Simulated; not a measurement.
# Sr3Cd6Sb6, PBE: a self-consistent calculation at fixed positions

Program: an electronic-structure code (development build), plane waves with its own PAW datasets. The cell is a slab in vacuum. It was generated, and needn't be a real material.

## Input

Lengths are in Å, energies in eV and positions fractional. Keys for the starting density, mixing and convergence are left out.

```yaml
crystal:
  lattice:
    - [4.766335, 0.0, 0.0]
    - [-2.357632, 8.919879, 0.0]
    - [0.0, 0.0, 22.228743]
  atoms:
    - { symbol: Sr, position: [0.197143, 0.893293, 0.085346] }
    - { symbol: Sr, position: [0.5821, 0.67609, 0.245828] }
    - { symbol: Sr, position: [0.972034, 0.467973, 0.410849] }
    - { symbol: Cd, position: [0.980257, 0.458366, 0.13031] }
    - { symbol: Cd, position: [0.359642, 0.24621, 0.296207] }
    - { symbol: Cd, position: [0.756089, 0.030122, 0.45945] }
    - { symbol: Cd, position: [0.410292, 0.325504, 0.034591] }
    - { symbol: Cd, position: [0.802634, 0.114157, 0.197928] }
    - { symbol: Cd, position: [0.195146, 0.899723, 0.361607] }
    - { symbol: Sb, position: [0.825737, 0.158814, 0.069477] }
    - { symbol: Sb, position: [0.238145, 0.954051, 0.237107] }
    - { symbol: Sb, position: [0.614598, 0.732901, 0.398117] }
    - { symbol: Sb, position: [0.564103, 0.631124, 0.095425] }
    - { symbol: Sb, position: [0.961635, 0.413877, 0.260329] }
    - { symbol: Sb, position: [0.341515, 0.19489, 0.425133] }
kpoints:
  mp_grid: { grid: [4, 2, 1], shift: [0.5, 0.5, 0.0] }
magnetization:
  spin_polarized: false
scf:
  occupations: { method: fermi_dirac }
  lower_state_search: "off"
hamiltonian:
  pseudopotentials: { kind: paw }
  xc: pbe
basis:
  ecutwfc: 420
```

## Result

- Free energy: -99072.1765 eV per cell, -6604.8118 eV per atom (its zero depends on the PAW datasets)
- Energy extrapolated to zero smearing: -99072.1678 eV per cell
- Valence electrons: 240
- k-points at the start of the run: 4
- Spin: not polarised

Electrons near each atom are the smooth valence density's integral over a sphere (radii in Å: Sr 1.40, Cd 1.40, Sb 1.40). The spheres may overlap, only waves up to 11 Å⁻¹ are summed, and the values aren't ionic charges.

| Atom | Electrons |
|---|---|
| Sr 1 | 7.98 |
| Sr 2 | 8.00 |
| Sr 3 | 7.98 |
| Cd 4 | 18.67 |
| Cd 5 | 18.70 |
| Cd 6 | 18.63 |
| Cd 7 | 18.62 |
| Cd 8 | 18.69 |
| Cd 9 | 18.70 |
| Sb 10 | 13.15 |
| Sb 11 | 13.21 |
| Sb 12 | 13.15 |
| Sb 13 | 13.15 |
| Sb 14 | 13.20 |
| Sb 15 | 13.15 |

Long-wave Fourier components of the smooth valence density, as its integral over the cell times exp(-iG·r), in electrons:

| h k l | d, Å | Re | Im |
|---|---|---|---|
| 0 0 1 | 22.229 | 2.80 | -157 |
| 0 0 2 | 11.114 | -3.87 | 0.14 |
| 0 1 0 | 8.920 | 18.7 | -37.8 |
| 0 1 1 | 8.278 | -53.0 | -27.0 |
| 0 1 -1 | 8.278 | -13.6 | -5.96 |
| 0 0 3 | 7.410 | 3.98 | -57.5 |
| 0 1 2 | 6.957 | -10.9 | 21.1 |
| 0 1 -2 | 6.957 | 13.1 | -29.6 |
| 0 1 3 | 5.700 | -0.92 | -1.05 |
| 0 1 -3 | 5.700 | -14.1 | -5.21 |
| 0 0 4 | 5.557 | -5.07 | -1.95 |
| 0 1 4 | 4.717 | 6.17 | -11.5 |
| 0 1 -4 | 4.717 | 22.2 | -58.5 |
| 1 0 0 | 4.608 | -2.08 | -0.70 |

This state isn't known to be the ground state.
